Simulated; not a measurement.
# Yb4Zn4P6, PBE: a self-consistent calculation at fixed positions

Program: an electronic-structure code (development build), plane waves with its own PAW datasets. The cell is a known structure type with other elements put in, at an estimated volume. It was generated, and needn't be a real material.

## Input

Lengths are in Å, energies in eV and positions fractional. Keys for the starting density, mixing and convergence are left out.

```yaml
crystal:
  lattice:
    - [0.0, 3.927483, 0.0]
    - [7.447954, -1.963742, 0.0]
    - [-0.886256, 1.963742, -8.820198]
  atoms:
    - { symbol: Yb, position: [0.26968, 0.87225, 0.33289] }
    - { symbol: Yb, position: [0.73032, 0.12775, 0.66711] }
    - { symbol: Yb, position: [0.39134, 0.73487, 0.95219] }
    - { symbol: Yb, position: [0.60866, 0.26513, 0.04781] }
    - { symbol: Zn, position: [0.04032, 0.76446, 0.68382] }
    - { symbol: Zn, position: [0.95968, 0.23554, 0.31618] }
    - { symbol: Zn, position: [0.40964, 0.47103, 0.65175] }
    - { symbol: Zn, position: [0.59036, 0.52897, 0.34825] }
    - { symbol: P, position: [0.0711, 0.0251, 0.8829] }
    - { symbol: P, position: [0.9289, 0.9749, 0.1171] }
    - { symbol: P, position: [0.151, 0.5058, 0.2038] }
    - { symbol: P, position: [0.849, 0.4942, 0.7962] }
    - { symbol: P, position: [0.3875, 0.2349, 0.4599] }
    - { symbol: P, position: [0.6125, 0.7651, 0.5401] }
kpoints:
  mp_grid: { grid: [5, 3, 2], shift: [0.5, 0.5, 0.0] }
magnetization:
  spin_polarized: false
scf:
  occupations: { method: fermi_dirac }
  lower_state_search: "off"
hamiltonian:
  pseudopotentials: { kind: paw }
  xc: pbe
basis:
  ecutwfc: 420
```

## Result

- Free energy: -73001.4731 eV per cell, -5214.3909 eV per atom (its zero depends on the PAW datasets)
- Energy extrapolated to zero smearing: -73001.3664 eV per cell
- Valence electrons: 174
- k-points at the start of the run: 16
- Spin: not polarised

Electrons near each atom are the smooth valence density's integral over a sphere (radii in Å: Yb 1.40, Zn 1.40, P 1.39). The spheres may overlap, only waves up to 11 Å⁻¹ are summed, and the values aren't ionic charges.

| Atom | Electrons |
|---|---|
| Yb 1 | 22.14 |
| Yb 2 | 22.14 |
| Yb 3 | 22.11 |
| Yb 4 | 22.11 |
| Zn 5 | 11.66 |
| Zn 6 | 11.66 |
| Zn 7 | 11.65 |
| Zn 8 | 11.65 |
| P 9 | 4.79 |
| P 10 | 4.79 |
| P 11 | 4.77 |
| P 12 | 4.77 |
| P 13 | 4.83 |
| P 14 | 4.83 |

Long-wave Fourier components of the smooth valence density, as its integral over the cell times exp(-iG·r), in electrons:

| h k l | d, Å | Re | Im |
|---|---|---|---|
| 0 0 1 | 8.820 | -1.09 | 0.00 |
| 0 1 0 | 7.411 | 7.39 | 0.00 |
| 0 1 -1 | 5.976 | -1.28 | 0.00 |
| 0 1 1 | 5.413 | -7.49 | 0.00 |
| 0 0 2 | 4.410 | -6.58 | 0.00 |
| 0 1 -2 | 3.968 | 24.8 | 0.00 |
| 1 0 0 | 3.731 | -26.9 | 0.00 |
| 1 -1 1 | 3.731 | -26.9 | 0.00 |
| 0 2 0 | 3.705 | -33.1 | 0.00 |
| 1 0 1 | 3.692 | -30.7 | 0.00 |
| 1 -1 0 | 3.692 | -30.7 | 0.00 |
| 0 1 2 | 3.634 | -34.7 | 0.00 |
| 0 2 -1 | 3.545 | -51.4 | 0.00 |
| 0 2 1 | 3.300 | -1.59 | 0.00 |

This state isn't known to be the ground state.
